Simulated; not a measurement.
# HCCl4, PBE: a self-consistent calculation at fixed positions

Program: an electronic-structure code (development build), plane waves with its own PAW datasets. The cell is a known structure type with other elements put in, then strained and with its atoms displaced. It was generated, and needn't be a real material.

## Input

Lengths are in Å, energies in eV and positions fractional. Keys for the starting density, mixing and convergence are left out.

```yaml
crystal:
  lattice:
    - [-0.018275, 0.030224, 3.756658]
    - [3.958929, -3.972287, 1.826856]
    - [4.074335, 4.069419, -1.865647]
  atoms:
    - { symbol: H, position: [0.013403, 0.979374, 0.995938] }
    - { symbol: C, position: [0.553451, 0.993886, 0.982154] }
    - { symbol: Cl, position: [0.330717, 0.791991, 0.338435] }
    - { symbol: Cl, position: [0.152917, 0.671329, 0.813026] }
    - { symbol: Cl, position: [0.811015, 0.173884, 0.680259] }
    - { symbol: Cl, position: [0.005395, 0.320699, 0.182163] }
kpoints:
  mp_grid: { grid: [5, 3, 3], shift: [0.0, 0.0, 0.5] }
magnetization:
  spin_polarized: false
scf:
  occupations: { method: fermi_dirac }
  lower_state_search: "off"
hamiltonian:
  pseudopotentials: { kind: paw }
  xc: pbe
basis:
  ecutwfc: 420
```

## Result

- Free energy: -4576.0752 eV per cell, -762.6792 eV per atom (its zero depends on the PAW datasets)
- Energy extrapolated to zero smearing: -4575.9742 eV per cell
- Valence electrons: 33
- k-points at the start of the run: 23
- Spin: not polarised

Electrons near each atom are the smooth valence density's integral over a sphere (radii in Å: H 0.66, C 1.06, Cl 1.28). The spheres may overlap, only waves up to 11 Å⁻¹ are summed, and the values aren't ionic charges.

| Atom | Electrons |
|---|---|
| H 1 | 0.43 |
| C 2 | 2.82 |
| Cl 3 | 5.93 |
| Cl 4 | 5.93 |
| Cl 5 | 5.93 |
| Cl 6 | 5.92 |

Long-wave Fourier components of the smooth valence density, as its integral over the cell times exp(-iG·r), in electrons:

| h k l | d, Å | Re | Im |
|---|---|---|---|
| 0 0 1 | 5.763 | 3.09 | 0.72 |
| 0 1 0 | 5.625 | 2.93 | 0.55 |
| 0 1 -1 | 4.035 | 0.01 | -1.64 |
| 0 1 1 | 4.016 | -0.08 | 0.38 |
| 1 0 0 | 3.427 | 4.30 | -2.51 |
| 1 0 -1 | 3.416 | 4.92 | -1.62 |
| 1 1 0 | 3.389 | 5.21 | -1.69 |
| 1 1 -1 | 3.384 | 4.43 | -2.36 |
| 0 0 2 | 2.881 | -5.53 | 0.76 |
| 0 2 0 | 2.812 | -5.87 | -0.86 |
| 1 0 1 | 2.627 | -1.56 | 0.68 |
| 1 0 -2 | 2.613 | -9.47 | 4.75 |
| 1 -1 0 | 2.612 | -9.25 | 5.39 |
| 1 1 1 | 2.608 | -9.60 | 4.22 |

This state isn't known to be the ground state.
